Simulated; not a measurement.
# S2Rh4, PBEsol: a self-consistent calculation at fixed positions

Program: an electronic-structure code (development build), plane waves with its own PAW datasets. The cell is a known structure type with other elements put in, at an estimated volume. It was generated, and needn't be a real material.

## Input

Lengths are in Å, energies in eV and positions fractional. Keys for the starting density, mixing and convergence are left out.

```yaml
crystal:
  lattice:
    - [0.0, 3.52570927, 3.52570927]
    - [3.52570927, 0.0, 3.52570927]
    - [3.52570927, 3.52570927, 0.0]
  atoms:
    - { symbol: S, position: [0.0, 0.0, 0.0] }
    - { symbol: S, position: [0.25, 0.25, 0.25] }
    - { symbol: Rh, position: [0.625, 0.625, 0.625], spin: 1, spin_axis: [-0.042, -0.78877, -0.61325] }
    - { symbol: Rh, position: [0.125, 0.625, 0.625], spin: 1, spin_axis: [0.45546, 0.66611, 0.59065] }
    - { symbol: Rh, position: [0.625, 0.625, 0.125], spin: 1, spin_axis: [0.50755, -0.3133, 0.80264] }
    - { symbol: Rh, position: [0.625, 0.125, 0.625], spin: 1, spin_axis: [0.1239, -0.83692, -0.53311] }
kpoints:
  mp_grid: { grid: [5, 5, 5], shift: [0.0, 0.0, 0.0] }
magnetization:
  noncollinear: true
  spin_orbit: false
scf:
  occupations: { method: fermi_dirac, width: 0.0937 }
hamiltonian:
  pseudopotentials: { kind: paw }
  xc: pbesol
basis:
  ecutwfc: 420
```

## Result

- Free energy: -27119.6716 eV per cell, -4519.9453 eV per atom (its zero depends on the PAW datasets)
- Energy extrapolated to zero smearing: -27119.5368 eV per cell
- Valence electrons: 80
- k-points at the start of the run: 63
- Spin: spinor wavefunctions, with every site's spin moment under 0.01 μB

Electrons near each atom are the smooth valence density's integral over a sphere (radii in Å: S 1.32, Rh 1.40). The spheres may overlap, only waves up to 11 Å⁻¹ are summed, and the values aren't ionic charges.

| Atom | Electrons |
|---|---|
| S 1 | 5.01 |
| S 2 | 5.01 |
| Rh 3 | 16.56 |
| Rh 4 | 16.56 |
| Rh 5 | 16.56 |
| Rh 6 | 16.56 |

Long-wave Fourier components of the smooth valence density, as its integral over the cell times exp(-iG·r), in electrons:

| h k l | d, Å | Re | Im |
|---|---|---|---|
| 0 0 1 | 4.071 | -14.7 | 14.7 |
| 0 1 0 | 4.071 | -14.7 | 14.7 |
| 1 0 0 | 4.071 | -14.7 | 14.7 |
| 1 1 1 | 4.071 | -14.7 | -14.7 |
| 0 1 -1 | 2.493 | 3.36 | 0.00 |
| 1 0 -1 | 2.493 | 3.36 | 0.00 |
| 1 1 2 | 2.493 | 3.36 | 0.00 |
| 1 2 1 | 2.493 | 3.36 | 0.00 |
| 1 -1 0 | 2.493 | 3.36 | 0.00 |
| 2 1 1 | 2.493 | 3.36 | 0.00 |
| 0 1 2 | 2.126 | 11.3 | 11.3 |
| 0 2 1 | 2.126 | 11.3 | 11.3 |
| 1 0 2 | 2.126 | 11.3 | 11.3 |
| 1 1 -1 | 2.126 | 11.3 | -11.3 |

This state isn't known to be the ground state.
